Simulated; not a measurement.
# Lu4S7Mg2, a composed functional: a self-consistent calculation at fixed positions

Program: an electronic-structure code (development build), plane waves with its own PAW datasets. The cell is a crystal's, with a point defect. It was generated, and needn't be a real material.

## Input

Lengths are in Å, energies in eV and positions fractional. Keys for the starting density, mixing and convergence are left out.

```yaml
crystal:
  lattice:
    - [-0.094235, 5.399943, 5.364399]
    - [5.416592, -0.093868, 5.364032]
    - [5.381944, 5.364928, -0.05922]
  atoms:
    - { symbol: Lu, position: [0.647992, 0.618482, 0.595242] }
    - { symbol: Lu, position: [0.095082, 0.620334, 0.680781] }
    - { symbol: Lu, position: [0.621044, 0.63805, 0.098943] }
    - { symbol: Lu, position: [0.584675, 0.1183, 0.607409] }
    - { symbol: S, position: [0.390024, 0.338781, 0.373498] }
    - { symbol: S, position: [0.359638, 0.847505, 0.873403] }
    - { symbol: S, position: [0.366206, 0.383855, 0.894691] }
    - { symbol: S, position: [0.880251, 0.387048, 0.851465] }
    - { symbol: S, position: [0.918742, 0.346228, 0.407853] }
    - { symbol: S, position: [0.865168, 0.885484, 0.886613] }
    - { symbol: S, position: [0.430929, 0.848794, 0.339597] }
    - { symbol: Mg, position: [0.954693, 0.980089, 0.035106] }
    - { symbol: Mg, position: [0.230606, 0.259328, 0.254056] }
kpoints:
  mp_grid: { grid: [3, 3, 3], shift: [0.5, 0.5, 0.0] }
magnetization:
  spin_polarized: false
scf:
  occupations: { method: fermi_dirac }
  lower_state_search: "off"
hamiltonian:
  pseudopotentials: { kind: paw }
  xc: { exchange: { rpbe: 0.55, pbe: 0.45 }, correlation: lda }
basis:
  ecutwfc: 420
```

## Result

- Free energy: -69628.0369 eV per cell, -5356.0028 eV per atom (its zero depends on the PAW datasets)
- Energy extrapolated to zero smearing: -69628.0279 eV per cell
- Valence electrons: 162
- k-points at the start of the run: 14
- Spin: not polarised

Electrons near each atom are the smooth valence density's integral over a sphere (radii in Å: Lu 1.40, S 1.32, Mg 1.40). The spheres may overlap, only waves up to 11 Å⁻¹ are summed, and the values aren't ionic charges.

| Atom | Electrons |
|---|---|
| Lu 1 | 22.88 |
| Lu 2 | 22.86 |
| Lu 3 | 22.88 |
| Lu 4 | 22.87 |
| S 5 | 5.61 |
| S 6 | 5.48 |
| S 7 | 5.50 |
| S 8 | 5.57 |
| S 9 | 5.60 |
| S 10 | 5.63 |
| S 11 | 5.54 |
| Mg 12 | 9.16 |
| Mg 13 | 9.75 |

Long-wave Fourier components of the smooth valence density, as its integral over the cell times exp(-iG·r), in electrons:

| h k l | d, Å | Re | Im |
|---|---|---|---|
| 1 0 0 | 6.311 | -24.4 | 22.5 |
| 0 1 0 | 6.311 | -25.9 | 21.2 |
| 0 0 1 | 6.258 | -14.9 | 26.4 |
| 1 1 1 | 6.167 | -17.4 | -17.2 |
| 0 1 1 | 5.445 | -7.04 | 6.17 |
| 1 0 1 | 5.428 | 6.50 | 5.62 |
| 1 1 0 | 5.393 | -16.5 | -2.91 |
| 1 -1 0 | 3.891 | 12.6 | -2.54 |
| 1 0 -1 | 3.853 | 19.2 | -9.42 |
| 0 1 -1 | 3.847 | 17.5 | 16.5 |
| 1 2 1 | 3.811 | 13.3 | -11.1 |
| 2 1 1 | 3.805 | 7.35 | 18.5 |
| 1 1 2 | 3.799 | 15.1 | -8.00 |
| 1 -1 -1 | 3.308 | 20.1 | 44.5 |

This state isn't known to be the ground state.
